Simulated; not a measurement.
# Si2ZrCu2, a composed functional: a self-consistent calculation at fixed positions

Program: an electronic-structure code (development build), plane waves with its own PAW datasets. The cell is a known structure type with other elements put in, then strained and with its atoms displaced. It was generated, and needn't be a real material.

## Input

Lengths are in Å, energies in eV and positions fractional. Keys for the starting density, mixing and convergence are left out.

```yaml
crystal:
  lattice:
    - [0.023061, 3.905813, -0.068055]
    - [3.772263, 0.023061, 0.021902]
    - [1.870321, 2.04939, -4.697581]
  atoms:
    - { symbol: Si, position: [0.382945, 0.362819, 0.244933] }
    - { symbol: Si, position: [0.561289, 0.600893, 0.813921] }
    - { symbol: Zr, position: [0.994793, 0.005024, 0.003401] }
    - { symbol: Cu, position: [0.757595, 0.219237, 0.447957] }
    - { symbol: Cu, position: [0.302633, 0.744382, 0.509509] }
kpoints:
  mp_grid: { grid: [3, 3, 3], shift: [0, 0, 0] }
magnetization:
  spin_polarized: false
scf:
  occupations: { method: fermi_dirac }
hamiltonian:
  pseudopotentials: { kind: paw }
  xc:
    exchange: hjs_pbesol
    correlation: pbesol
    exx: { coeff: 0.181, omega: 0.219 }
basis:
  ecutwfc: 420
```

## Result

The hybrid ran on the mesh above. Its free energy and density were then corrected to a 5×5×4 mesh, by adding the change that a PBEsol run showed between the two meshes.

- Free energy: -18583.4321 eV per cell, -3716.6864 eV per atom (its zero depends on the PAW datasets)
- Valence electrons: 58
- k-points at the start of the run: 14
- Spin: not polarised

Electrons near each atom are the smooth valence density's integral over a sphere (radii in Å: Si 1.40, Zr 1.40, Cu 1.40). The spheres may overlap, only waves up to 11 Å⁻¹ are summed, and the values aren't ionic charges.

| Atom | Electrons |
|---|---|
| Si 1 | 4.37 |
| Si 2 | 4.02 |
| Zr 3 | 10.06 |
| Cu 4 | 19.29 |
| Cu 5 | 19.26 |

Long-wave Fourier components of the smooth valence density, as its integral over the cell times exp(-iG·r), in electrons:

| h k l | d, Å | Re | Im |
|---|---|---|---|
| 0 0 1 | 4.672 | -23.1 | -4.82 |
| 1 0 1 | 3.649 | 15.2 | -0.48 |
| 1 0 0 | 3.557 | -0.08 | 0.56 |
| 0 1 0 | 3.512 | 7.04 | -0.22 |
| 0 1 1 | 3.483 | -3.85 | -2.25 |
| 1 1 1 | 2.729 | -18.6 | -1.43 |
| 1 -1 0 | 2.696 | -19.8 | 8.73 |
| 1 0 2 | 2.478 | -8.24 | -1.19 |
| 0 1 -1 | 2.416 | 7.71 | 0.01 |
| 1 0 -1 | 2.393 | 3.13 | 0.73 |
| 0 1 2 | 2.388 | 15.2 | 3.96 |
| 1 1 2 | 2.374 | 25.1 | 3.82 |
| 1 -1 1 | 2.369 | 28.7 | -4.04 |
| 1 1 0 | 2.340 | 29.2 | -1.78 |

This state isn't known to be the ground state.
